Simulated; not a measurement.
# Ir4Hf4, PBE: a self-consistent calculation at fixed positions

Program: an electronic-structure code (development build), plane waves with its own PAW datasets. The cell is a known structure type with other elements put in, then strained and with its atoms displaced. It was generated, and needn't be a real material.

## Input

Lengths are in Å, energies in eV and positions fractional. Keys for the starting density, mixing and convergence are left out.

```yaml
crystal:
  lattice:
    - [6.533845, 0.05222, -0.027813]
    - [0.04665, 5.840291, 0.037243]
    - [-0.015454, 0.023165, 3.682963]
  atoms:
    - { symbol: Ir, position: [0.183123, 0.009927, 0.260321] }
    - { symbol: Ir, position: [0.806683, 0.981517, 0.753743] }
    - { symbol: Ir, position: [0.689769, 0.482453, 0.755221] }
    - { symbol: Ir, position: [0.313582, 0.488052, 0.238635] }
    - { symbol: Hf, position: [0.60754, 0.197811, 0.269641] }
    - { symbol: Hf, position: [0.409854, 0.805421, 0.754666] }
    - { symbol: Hf, position: [0.086099, 0.308758, 0.7512] }
    - { symbol: Hf, position: [0.9093, 0.690693, 0.250105] }
kpoints:
  mp_grid: { grid: [3, 3, 5], shift: [0.5, 0.5, 0.0] }
magnetization:
  spin_polarized: false
scf:
  occupations: { method: fermi_dirac, width: 0.095 }
  lower_state_search: "off"
hamiltonian:
  pseudopotentials: { kind: paw }
  xc: pbe
basis:
  ecutwfc: 420
```

## Result

- Free energy: -110630.7591 eV per cell, -13828.8449 eV per atom (its zero depends on the PAW datasets)
- Energy extrapolated to zero smearing: -110630.7092 eV per cell
- Valence electrons: 172
- k-points at the start of the run: 23
- Spin: not polarised

Electrons near each atom are the smooth valence density's integral over a sphere (radii in Å: Ir 1.40, Hf 1.40). The spheres may overlap, only waves up to 11 Å⁻¹ are summed, and the values aren't ionic charges.

| Atom | Electrons |
|---|---|
| Ir 1 | 16.31 |
| Ir 2 | 16.39 |
| Ir 3 | 16.41 |
| Ir 4 | 16.32 |
| Hf 5 | 24.47 |
| Hf 6 | 24.24 |
| Hf 7 | 24.38 |
| Hf 8 | 24.35 |

Long-wave Fourier components of the smooth valence density, as its integral over the cell times exp(-iG·r), in electrons:

| h k l | d, Å | Re | Im |
|---|---|---|---|
| 1 0 0 | 6.533 | 1.74 | 3.15 |
| 0 1 0 | 5.839 | -1.41 | -2.13 |
| 1 1 0 | 4.389 | -3.94 | 0.02 |
| 1 -1 0 | 4.319 | -5.27 | 0.71 |
| 0 0 1 | 3.683 | -0.96 | 0.16 |
| 2 0 0 | 3.267 | -2.84 | -1.53 |
| 1 0 -1 | 3.220 | 0.01 | 0.10 |
| 1 0 1 | 3.196 | 1.61 | -2.66 |
| 0 1 1 | 3.133 | -3.85 | 2.83 |
| 0 1 -1 | 3.097 | -0.36 | 1.99 |
| 0 2 0 | 2.920 | -13.6 | 5.12 |
| 2 1 0 | 2.870 | -61.4 | 1.72 |
| 2 -1 0 | 2.832 | 57.2 | -4.72 |
| 1 1 1 | 2.826 | 50.7 | -2.71 |

This state isn't known to be the ground state.
